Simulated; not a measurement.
# Na15Ag8Sb8, a composed functional: a self-consistent calculation at fixed positions

Program: an electronic-structure code (development build), plane waves with its own PAW datasets. The cell is a crystal's, with a point defect. It was generated, and needn't be a real material.

## Input

Lengths are in Å, energies in eV and positions fractional. Keys for the starting density, mixing and convergence are left out.

```yaml
crystal:
  lattice:
    - [9.236835, -0.104742, 5.702759]
    - [4.653479, -3.910025, -5.687498]
    - [-0.045658, 7.890783, -5.772658]
  atoms:
    - { symbol: Na, position: [0.155097, 0.343747, 0.582562] }
    - { symbol: Na, position: [0.633865, 0.31898, 0.029709] }
    - { symbol: Na, position: [0.386016, 0.861445, 0.281822] }
    - { symbol: Na, position: [0.87493, 0.821925, 0.77986] }
    - { symbol: Na, position: [0.088248, 0.112726, 0.207294] }
    - { symbol: Na, position: [0.602822, 0.168542, 0.744371] }
    - { symbol: Na, position: [0.866905, 0.685129, 0.515256] }
    - { symbol: Na, position: [0.389298, 0.908382, 0.621407] }
    - { symbol: Na, position: [0.108682, 0.431915, 0.898556] }
    - { symbol: Na, position: [0.877139, 0.955515, 0.162077] }
    - { symbol: Na, position: [0.61692, 0.442291, 0.413597] }
    - { symbol: Na, position: [0.414664, 0.541324, 0.621834] }
    - { symbol: Na, position: [0.189189, 0.019447, 0.879415] }
    - { symbol: Na, position: [0.927226, 0.529123, 0.11465] }
    - { symbol: Na, position: [0.669863, 0.018923, 0.383997] }
    - { symbol: Ag, position: [0.132823, 0.739376, 0.394277] }
    - { symbol: Ag, position: [0.656568, 0.734988, 0.902049] }
    - { symbol: Ag, position: [0.376398, 0.260355, 0.132817] }
    - { symbol: Ag, position: [0.883192, 0.259141, 0.595616] }
    - { symbol: Ag, position: [0.266515, 0.482391, 0.235105] }
    - { symbol: Ag, position: [0.006405, 0.017409, 0.494795] }
    - { symbol: Ag, position: [0.746914, 0.506883, 0.784267] }
    - { symbol: Ag, position: [0.489224, 0.001406, 0.033737] }
    - { symbol: Sb, position: [0.338224, 0.244609, 0.83081] }
    - { symbol: Sb, position: [0.105778, 0.762091, 0.097845] }
    - { symbol: Sb, position: [0.859137, 0.266375, 0.356601] }
    - { symbol: Sb, position: [0.627824, 0.741166, 0.597087] }
    - { symbol: Sb, position: [0.374367, 0.271904, 0.410038] }
    - { symbol: Sb, position: [0.130715, 0.738031, 0.63966] }
    - { symbol: Sb, position: [0.884579, 0.194069, 0.916009] }
    - { symbol: Sb, position: [0.626592, 0.70806, 0.147055] }
kpoints:
  mp_grid: { grid: [2, 3, 2], shift: [0.5, 0.0, 0.5] }
magnetization:
  spin_polarized: false
scf:
  occupations: { method: cold, width: 0.0755 }
  lower_state_search: "off"
hamiltonian:
  pseudopotentials: { kind: paw }
  xc:
    exchange: { pbe: { weight: 1.0, kappa: 0.969, mu: 0.2443 } }
    correlation: lda
basis:
  ecutwfc: 420
```

## Result

- Free energy: -136405.4736 eV per cell, -4400.1766 eV per atom (its zero depends on the PAW datasets)
- Energy extrapolated to zero smearing: -136405.4739 eV per cell
- Valence electrons: 407
- k-points at the start of the run: 6
- Spin: not polarised

Electrons near each atom are the smooth valence density's integral over a sphere (radii in Å: Na 1.40, Ag 1.40, Sb 1.40). The spheres may overlap, only waves up to 11 Å⁻¹ are summed, and the values aren't ionic charges.

| Atom | Electrons |
|---|---|
| Na 1 | 8.34 |
| Na 2 | 8.22 |
| Na 3 | 8.21 |
| Na 4 | 8.30 |
| Na 5 | 8.28 |
| Na 6 | 8.25 |
| Na 7 | 8.34 |
| Na 8 | 8.27 |
| Na 9 | 8.24 |
| Na 10 | 8.29 |
| Na 11 | 8.29 |
| Na 12 | 8.27 |
| Na 13 | 8.30 |
| Na 14 | 8.26 |
| Na 15 | 8.24 |
| Ag 16 | 18.22 |
| Ag 17 | 18.21 |
| Ag 18 | 18.19 |
| Ag 19 | 18.32 |
| Ag 20 | 18.36 |
| Ag 21 | 18.26 |
| Ag 22 | 18.21 |
| Ag 23 | 18.11 |
| Sb 24 | 13.27 |
| Sb 25 | 13.23 |
| Sb 26 | 13.50 |
| Sb 27 | 13.34 |
| Sb 28 | 13.37 |
| Sb 29 | 13.35 |
| Sb 30 | 13.18 |
| Sb 31 | 13.20 |

Long-wave Fourier components of the smooth valence density, as its integral over the cell times exp(-iG·r), in electrons:

| h k l | d, Å | Re | Im |
|---|---|---|---|
| 1 0 0 | 10.183 | 7.83 | 5.21 |
| 0 0 1 | 9.237 | -6.91 | -4.71 |
| 1 0 -1 | 8.331 | 4.95 | 2.94 |
| 0 1 0 | 8.245 | 0.49 | -6.47 |
| 1 1 0 | 6.880 | -5.56 | 0.33 |
| 0 1 1 | 6.359 | 1.41 | -12.5 |
| 1 -1 0 | 6.021 | 17.4 | -9.54 |
| 1 1 -1 | 6.021 | -93.7 | 10.6 |
| 0 1 -1 | 5.963 | 7.99 | -0.22 |
| 1 0 1 | 5.943 | -72.0 | 9.58 |
| 1 -1 -1 | 5.712 | -6.31 | -19.5 |
| 2 0 -1 | 5.242 | -13.2 | 4.20 |
| 1 1 1 | 5.123 | -13.4 | -14.5 |
| 2 0 0 | 5.092 | -6.18 | -1.39 |

This state isn't known to be the ground state.
